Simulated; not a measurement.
# RuHf, revPBE: a self-consistent calculation at fixed positions

Program: an electronic-structure code (development build), plane waves with its own PAW datasets. The cell is disordered. It was generated, and needn't be a real material.

## Input

Lengths are in Å, energies in eV and positions fractional. Keys for the starting density, mixing and convergence are left out.

```yaml
crystal:
  lattice:
    - [3.010731, 0.555283, 0.158439]
    - [0.438778, 3.624335, -0.05595]
    - [0.686807, -0.321842, 3.443883]
  atoms:
    - { symbol: Ru, position: [0.371347, 0.661478, 0.067584] }
    - { symbol: Hf, position: [0.163364, 0.203436, 0.61793] }
kpoints:
  mp_grid: { grid: [6, 5, 5], shift: [0.5, 0.0, 0.0] }
magnetization:
  spin_polarized: false
scf:
  occupations: { method: fermi_dirac }
  lower_state_search: "off"
hamiltonian:
  pseudopotentials: { kind: paw }
  xc: revpbe
basis:
  ecutwfc: 420
```

## Result

- Free energy: -21613.8689 eV per cell, -10806.9345 eV per atom (its zero depends on the PAW datasets)
- Energy extrapolated to zero smearing: -21613.8509 eV per cell
- Valence electrons: 42
- k-points at the start of the run: 75
- Spin: not polarised

Electrons near each atom are the smooth valence density's integral over a sphere (radii in Å: Ru 1.40, Hf 1.40). The spheres may overlap, only waves up to 11 Å⁻¹ are summed, and the values aren't ionic charges.

| Atom | Electrons |
|---|---|
| Ru 1 | 15.45 |
| Hf 2 | 24.31 |

Long-wave Fourier components of the smooth valence density, as its integral over the cell times exp(-iG·r), in electrons:

| h k l | d, Å | Re | Im |
|---|---|---|---|
| 0 1 0 | 3.441 | -0.34 | -8.84 |
| 0 0 1 | 3.391 | -3.98 | 8.24 |
| 1 0 0 | 2.825 | 2.34 | -20.9 |
| 1 1 0 | 2.645 | -2.29 | -13.5 |
| 0 1 -1 | 2.636 | -20.6 | 12.8 |
| 1 0 1 | 2.520 | -4.49 | 12.0 |
| 0 1 1 | 2.243 | 5.03 | 19.1 |
| 1 1 1 | 2.222 | 19.1 | -2.68 |
| 1 1 -1 | 1.972 | 5.44 | 13.2 |
| 1 0 -1 | 1.935 | -13.0 | -1.81 |
| 1 -1 0 | 1.901 | 9.76 | 7.91 |
| 1 -1 1 | 1.885 | -9.08 | 10.5 |
| 1 2 0 | 1.742 | -10.7 | 8.48 |
| 0 2 0 | 1.721 | -10.1 | -9.28 |

This state isn't known to be the ground state.
